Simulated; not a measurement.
# Sr5Te5, a composed functional: a self-consistent calculation at fixed positions

Program: an electronic-structure code (development build), plane waves with its own PAW datasets. The cell is a slab in vacuum. It was generated, and needn't be a real material.

## Input

Lengths are in Å, energies in eV and positions fractional. Keys for the starting density, mixing and convergence are left out.

```yaml
crystal:
  lattice:
    - [4.605814, 0.0, 0.0]
    - [2.247672, 3.909937, 0.0]
    - [0.0, 0.0, 34.00875481]
  atoms:
    - { symbol: Sr, position: [0.111706, 0.033663, 0.24993564] }
    - { symbol: Sr, position: [0.461344, 0.407615, 0.36485] }
    - { symbol: Sr, position: [0.760557, 0.742018, 0.47621576] }
    - { symbol: Sr, position: [0.140093, 0.07852, 0.58521127] }
    - { symbol: Sr, position: [0.496709, 0.383424, 0.69704632] }
    - { symbol: Te, position: [0.738078, 0.75179, 0.30763809] }
    - { symbol: Te, position: [0.120458, 0.08617, 0.42106126] }
    - { symbol: Te, position: [0.477825, 0.377361, 0.52955686] }
    - { symbol: Te, position: [0.818182, 0.699124, 0.63907352] }
    - { symbol: Te, position: [0.159036, 0.040203, 0.75006436] }
kpoints:
  mp_grid: { grid: [5, 5, 1], shift: [0.5, 0.5, 0.0] }
magnetization:
  spin_polarized: false
scf:
  occupations: { method: fermi_dirac }
  lower_state_search: "off"
hamiltonian:
  pseudopotentials: { kind: paw }
  xc: { exchange: { pbe: 0.4, b88: 0.6 }, correlation: pbe }
efield:
  axis: 3
  dipole_correction: true
basis:
  ecutwfc: 420
```

## Result

- Free energy: -52737.9017 eV per cell, -5273.7902 eV per atom (its zero depends on the PAW datasets)
- Energy extrapolated to zero smearing: -52737.8045 eV per cell
- Valence electrons: 130
- k-points at the start of the run: 13
- Spin: not polarised

Electrons near each atom are the smooth valence density's integral over a sphere (radii in Å: Sr 1.40, Te 1.40). The spheres may overlap, only waves up to 11 Å⁻¹ are summed, and the values aren't ionic charges.

| Atom | Electrons |
|---|---|
| Sr 1 | 7.97 |
| Sr 2 | 8.05 |
| Sr 3 | 8.08 |
| Sr 4 | 8.07 |
| Sr 5 | 8.06 |
| Te 6 | 14.26 |
| Te 7 | 14.28 |
| Te 8 | 14.30 |
| Te 9 | 14.27 |
| Te 10 | 14.06 |

Long-wave Fourier components of the smooth valence density, as its integral over the cell times exp(-iG·r), in electrons:

| h k l | d, Å | Re | Im |
|---|---|---|---|
| 0 0 1 | 34.009 | -73.6 | 4.23 |
| 0 0 2 | 17.004 | -11.6 | 0.41 |
| 0 0 3 | 11.336 | 20.0 | -3.49 |
| 0 0 4 | 8.502 | 12.5 | -2.24 |
| 0 0 5 | 6.802 | -9.51 | 3.33 |
| 0 0 6 | 5.668 | -10.7 | 5.58 |
| 0 0 7 | 4.858 | 4.20 | -4.82 |
| 0 0 8 | 4.251 | 8.24 | -14.0 |
| 1 0 0 | 3.993 | 3.99 | -1.18 |
| 1 0 1 | 3.966 | 10.6 | -2.55 |
| 1 0 -1 | 3.966 | -4.17 | -3.92 |
| 1 1 0 | 3.944 | -1.99 | -14.4 |
| 1 1 1 | 3.918 | 2.59 | 5.41 |
| 1 1 -1 | 3.918 | 2.49 | -3.33 |

This state isn't known to be the ground state.
